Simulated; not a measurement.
# Sn2Y2Pd2, a composed functional: a self-consistent calculation at fixed positions

Program: an electronic-structure code (development build), plane waves with its own PAW datasets. The cell is a known structure type with other elements put in, at an estimated volume. It was generated, and needn't be a real material.

## Input

Lengths are in Å, energies in eV and positions fractional. Keys for the starting density, mixing and convergence are left out.

```yaml
crystal:
  lattice:
    - [2.29999315, 3.98370422, 0.0]
    - [-2.29999315, 3.98370422, 0.0]
    - [0.0, 0.0, 7.31611596]
  atoms:
    - { symbol: Sn, position: [0.6667, 0.6666, 0.47249] }
    - { symbol: Sn, position: [0.3334, 0.3333, 0.97249] }
    - { symbol: "Y", position: [0.0, 0.0, 0.2498] }
    - { symbol: "Y", position: [0.0, 0.0, 0.7498] }
    - { symbol: Pd, position: [0.6667, 0.6666, 0.07] }
    - { symbol: Pd, position: [0.3334, 0.3333, 0.57] }
kpoints:
  mp_grid: { grid: [5, 5, 3], shift: [0.0, 0.0, 0.0] }
magnetization:
  spin_polarized: false
scf:
  occupations: { method: fermi_dirac }
  lower_state_search: "off"
hamiltonian:
  pseudopotentials: { kind: paw }
  xc: { exchange: rpw86, correlation: pbe }
basis:
  ecutwfc: 420
```

## Result

- Free energy: -33961.6677 eV per cell, -5660.2780 eV per atom (its zero depends on the PAW datasets)
- Energy extrapolated to zero smearing: -33961.5964 eV per cell
- Valence electrons: 86
- k-points at the start of the run: 24
- Spin: not polarised

Electrons near each atom are the smooth valence density's integral over a sphere (radii in Å: Sn 1.40, Y 1.40, Pd 1.40). The spheres may overlap, only waves up to 11 Å⁻¹ are summed, and the values aren't ionic charges.

| Atom | Electrons |
|---|---|
| Sn 1 | 12.43 |
| Sn 2 | 12.43 |
| Y 3 | 8.89 |
| Y 4 | 8.89 |
| Pd 5 | 17.38 |
| Pd 6 | 17.38 |

Long-wave Fourier components of the smooth valence density, as the integral over the cell of the density times exp(-iG·r), in electrons:

| h k l | d, Å | Re | Im |
|---|---|---|---|
| 0 1 0 | 3.984 | -10.3 | -0.01 |
| 1 0 0 | 3.984 | -10.3 | 0.01 |
| 1 1 0 | 3.984 | -10.3 | 0.00 |
| 0 0 2 | 3.658 | 22.1 | -14.2 |
| 0 1 1 | 3.499 | 12.4 | 4.63 |
| 0 1 -1 | 3.499 | -12.4 | 4.63 |
| 1 0 1 | 3.499 | 12.4 | 4.63 |
| 1 0 -1 | 3.499 | -12.4 | 4.63 |
| 1 1 1 | 3.499 | -12.4 | -4.63 |
| 1 1 -1 | 3.499 | 12.4 | -4.63 |
| 0 1 2 | 2.694 | -22.8 | 5.60 |
| 0 1 -2 | 2.694 | -22.8 | -5.61 |
| 1 0 2 | 2.694 | -22.8 | 5.61 |
| 1 0 -2 | 2.694 | -22.8 | -5.60 |

This state isn't known to be the ground state.
